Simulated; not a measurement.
# Cu2O4Cs4, r2SCAN: a self-consistent calculation at fixed positions

Program: an electronic-structure code (development build), plane waves with its own PAW datasets. The cell matches entry 1536867 of the Crystallography Open Database, at 1.010 times its volume per atom.

## Input

Lengths are in Å, energies in eV and positions fractional. Keys for the starting density, mixing and convergence are left out.

```yaml
crystal:
  lattice:
    - [-1.99514516, 1.99514516, 7.3038266]
    - [1.99514516, -1.99514516, 7.3038266]
    - [3.99029032, 3.99029032, -14.60765321]
  atoms:
    - { symbol: Cu, position: [0.0, 0.0, 0.0], spin: 1.0 }
    - { symbol: Cu, position: [0.0, 0.0, 0.5], spin: -1.0 }
    - { symbol: O, position: [0.0, 0.5, 0.25] }
    - { symbol: O, position: [0.0, 0.5, 0.75] }
    - { symbol: O, position: [0.5, 0.0, 0.25] }
    - { symbol: O, position: [0.5, 0.0, 0.75] }
    - { symbol: Cs, position: [0.25, 0.75, 0.25] }
    - { symbol: Cs, position: [0.25, 0.75, 0.75] }
    - { symbol: Cs, position: [0.75, 0.25, 0.25] }
    - { symbol: Cs, position: [0.75, 0.25, 0.75] }
kpoints:
  mp_grid: { grid: [5, 5, 3], shift: [0.0, 0.0, 0.0] }
magnetization:
  spin_polarized: true
scf:
  occupations: { method: fermi_dirac, width: 0.028 }
hamiltonian:
  pseudopotentials: { kind: paw }
  xc: r2scan
basis:
  ecutwfc: 500
```

## Result

- Free energy: -38261.3041 eV per cell, -3826.1304 eV per atom (its zero depends on the PAW datasets)
- Energy extrapolated to zero smearing: -38261.2998 eV per cell
- Valence electrons: 98
- k-points at the start of the run: 24
- Spin: collinear
- Total spin moment of the cell: about -2.3 μB

Electrons near each atom are the smooth valence density's integral over a sphere (radii in Å: Cu 1.40, O 0.95, Cs 1.40). The spheres may overlap, only waves up to 11 Å⁻¹ are summed, and the values aren't ionic charges. The spin moments are the program's own, from other spheres that don't overlap.

| Atom | Electrons | Spin moment, μB |
|---|---|---|
| Cu 1 | 18.66 | 0.31 |
| Cu 2 | 18.66 | -0.49 |
| O 3 | 5.44 | -0.51 |
| O 4 | 5.44 | -0.51 |
| O 5 | 5.44 | -0.51 |
| O 6 | 5.44 | -0.51 |
| Cs 7 | 7.03 | 0.00 |
| Cs 8 | 7.03 | 0.00 |
| Cs 9 | 7.03 | 0.00 |
| Cs 10 | 7.03 | 0.00 |

Long-wave Fourier components of the smooth valence density, as its integral over the cell times exp(-iG·r), in electrons:

| h k l | d, Å | Re | Im |
|---|---|---|---|
| 1 1 -2 | 7.304 | 30.5 | 0.00 |
| 0 1 -2 | 3.849 | 31.5 | 0.00 |
| 0 1 0 | 3.849 | 31.5 | 0.00 |
| 1 0 -2 | 3.849 | 31.5 | 0.00 |
| 1 0 0 | 3.849 | 31.5 | 0.00 |
| 2 2 -4 | 3.652 | 68.1 | 0.00 |
| 1 2 -4 | 3.086 | 29.1 | 0.00 |
| 1 2 -2 | 3.086 | 29.1 | 0.00 |
| 2 1 -4 | 3.086 | 29.1 | 0.00 |
| 2 1 -2 | 3.086 | 29.1 | 0.00 |
| 0 0 2 | 2.822 | 1.01 | 0.00 |
| 1 -1 0 | 2.822 | 1.00 | 0.00 |
| 1 1 0 | 2.632 | 19.4 | 0.00 |
| 1 1 -4 | 2.632 | 19.4 | 0.00 |

This state isn't known to be the ground state.
